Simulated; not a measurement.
# BeBr2, a composed functional: a self-consistent calculation at fixed positions

Program: an electronic-structure code (development build), plane waves with its own PAW datasets. The cell is a known structure type with other elements put in, at an estimated volume. It was generated, and needn't be a real material.

## Input

Lengths are in Å, energies in eV and positions fractional. Keys for the starting density, mixing and convergence are left out.

```yaml
crystal:
  lattice:
    - [3.629357, 0.0, 0.0]
    - [-1.814678, 3.143118, 0.0]
    - [0.0, -2.095408, 5.917385]
  atoms:
    - { symbol: Be, position: [0.0, 0.0, 0.0] }
    - { symbol: Br, position: [0.25, 0.5, 0.75] }
    - { symbol: Br, position: [0.75, 0.5, 0.25] }
kpoints:
  mp_grid: { grid: [4, 4, 2], shift: [0, 0, 0] }
magnetization:
  spin_polarized: false
scf:
  occupations: { method: fermi_dirac }
hamiltonian:
  pseudopotentials: { kind: paw }
  xc: { exchange: pbe, correlation: pbe, exx: { coeff: 0.194 } }
basis:
  ecutwfc: 420
```

## Result

The hybrid ran on the mesh above. Its free energy and density were then corrected to a 6×6×3 mesh, by adding the change that a PBE run showed between the two meshes.

- Free energy: -5664.0159 eV per cell, -1888.0053 eV per atom (its zero depends on the PAW datasets)
- Valence electrons: 16
- k-points at the start of the run: 14
- Spin: not polarised

Electrons near each atom are the smooth valence density's integral over a sphere (radii in Å: Be 1.31, Br 1.40). The spheres may overlap, only waves up to 11 Å⁻¹ are summed, and the values aren't ionic charges.

| Atom | Electrons |
|---|---|
| Be 1 | 1.30 |
| Br 2 | 6.08 |
| Br 3 | 6.08 |

Long-wave Fourier components of the smooth valence density, as its integral over the cell times exp(-iG·r), in electrons:

| h k l | d, Å | Re | Im |
|---|---|---|---|
| 0 0 1 | 5.917 | 1.29 | 0.00 |
| 1 0 0 | 3.095 | 0.40 | 0.00 |
| 1 -1 0 | 3.095 | 0.40 | 0.00 |
| 0 1 -1 | 3.095 | 0.40 | 0.00 |
| 1 0 -1 | 2.963 | -5.23 | 0.00 |
| 1 -1 1 | 2.963 | -5.23 | 0.00 |
| 0 1 0 | 2.963 | -5.23 | 0.00 |
| 0 0 2 | 2.959 | -5.19 | 0.00 |
| 0 1 -2 | 2.565 | 4.16 | 0.00 |
| 1 -1 -1 | 2.565 | 4.16 | 0.00 |
| 1 0 1 | 2.565 | 4.16 | 0.00 |
| 0 0 3 | 1.972 | -0.16 | 0.00 |
| 1 -2 1 | 1.815 | 0.68 | 0.00 |
| 2 -1 0 | 1.815 | 0.68 | 0.00 |

This state isn't known to be the ground state.
